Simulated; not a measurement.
# SmPd3, PBE +U: a self-consistent calculation at fixed positions

Program: an electronic-structure code (development build), plane waves with its own PAW datasets. The cell matches entry 1538047 of the Crystallography Open Database, at 0.974 times its volume per atom.

## Input

Lengths are in Å, energies in eV and positions fractional. Keys for the starting density, mixing and convergence are left out.

```yaml
crystal:
  lattice:
    - [4.0707915, 0.0, 0.0]
    - [0.0, 4.0707915, 0.0]
    - [0.0, 0.0, 4.0707915]
  atoms:
    - { symbol: Sm, position: [0.0, 0.0, 0.0] }
    - { symbol: Pd, position: [0.0, 0.5, 0.5] }
    - { symbol: Pd, position: [0.5, 0.0, 0.5] }
    - { symbol: Pd, position: [0.5, 0.5, 0.0] }
kpoints:
  mp_grid: { grid: [5, 5, 5], shift: [0.0, 0.0, 0.0] }
magnetization:
  spin_polarized: true
scf:
  occupations: { method: fermi_dirac }
hamiltonian:
  pseudopotentials: { kind: paw }
  xc: pbe
  hubbard:
    projectors: all-electron-ortho-atomic
    sites: [{ species: Sm, l: f, u_eff: 3.86 }]
basis:
  ecutwfc: 420
```

## Result

- Free energy: -29164.7755 eV per cell, -7291.1939 eV per atom (its zero depends on the PAW datasets)
- Energy extrapolated to zero smearing: -29164.7383 eV per cell
- Valence electrons: 70
- k-points at the start of the run: 63 (the crystal's symmetry wasn't imposed)
- Spin: collinear
- Total spin moment of the cell: about 5.1 μB

Electrons near each atom are the smooth valence density's integral over a sphere (radii in Å: Sm 1.40, Pd 1.40). The spheres may overlap, only waves up to 11 Å⁻¹ are summed, and the values aren't ionic charges. The spin moments are the program's own, from other spheres that don't overlap.

| Atom | Electrons | Spin moment, μB |
|---|---|---|
| Sm 1 | 13.91 | 5.09 |
| Pd 2 | 17.41 | -0.05 |
| Pd 3 | 17.41 | -0.04 |
| Pd 4 | 17.41 | -0.04 |

Eigenvalues of the Hubbard occupation matrices (spin up; spin down):

- Sm 1 4f: 0.04 0.10 1.00 1.00 1.00 1.00 1.00; 0.01 0.01 0.01 0.01 0.01 0.01 0.01

Long-wave Fourier components of the smooth valence density, as its integral over the cell times exp(-iG·r), in electrons:

| h k l | d, Å | Re | Im |
|---|---|---|---|
| 0 0 1 | 4.071 | -3.08 | 0.00 |
| 0 1 0 | 4.071 | -3.08 | 0.00 |
| 1 0 0 | 4.071 | -3.08 | 0.00 |
| 0 1 1 | 2.878 | -3.00 | 0.00 |
| 0 1 -1 | 2.878 | -3.01 | 0.00 |
| 1 0 1 | 2.878 | -2.99 | 0.00 |
| 1 0 -1 | 2.878 | -2.99 | 0.00 |
| 1 1 0 | 2.878 | -2.99 | 0.00 |
| 1 -1 0 | 2.878 | -2.99 | 0.00 |
| 1 1 1 | 2.350 | 34.0 | 0.00 |
| 1 1 -1 | 2.350 | 34.0 | 0.00 |
| 1 -1 1 | 2.350 | 34.0 | 0.00 |
| 1 -1 -1 | 2.350 | 34.0 | 0.00 |
| 0 0 2 | 2.035 | 28.0 | 0.00 |

This state isn't known to be the ground state. An open f shell has many self-consistent states, and a run often ends in a higher one.
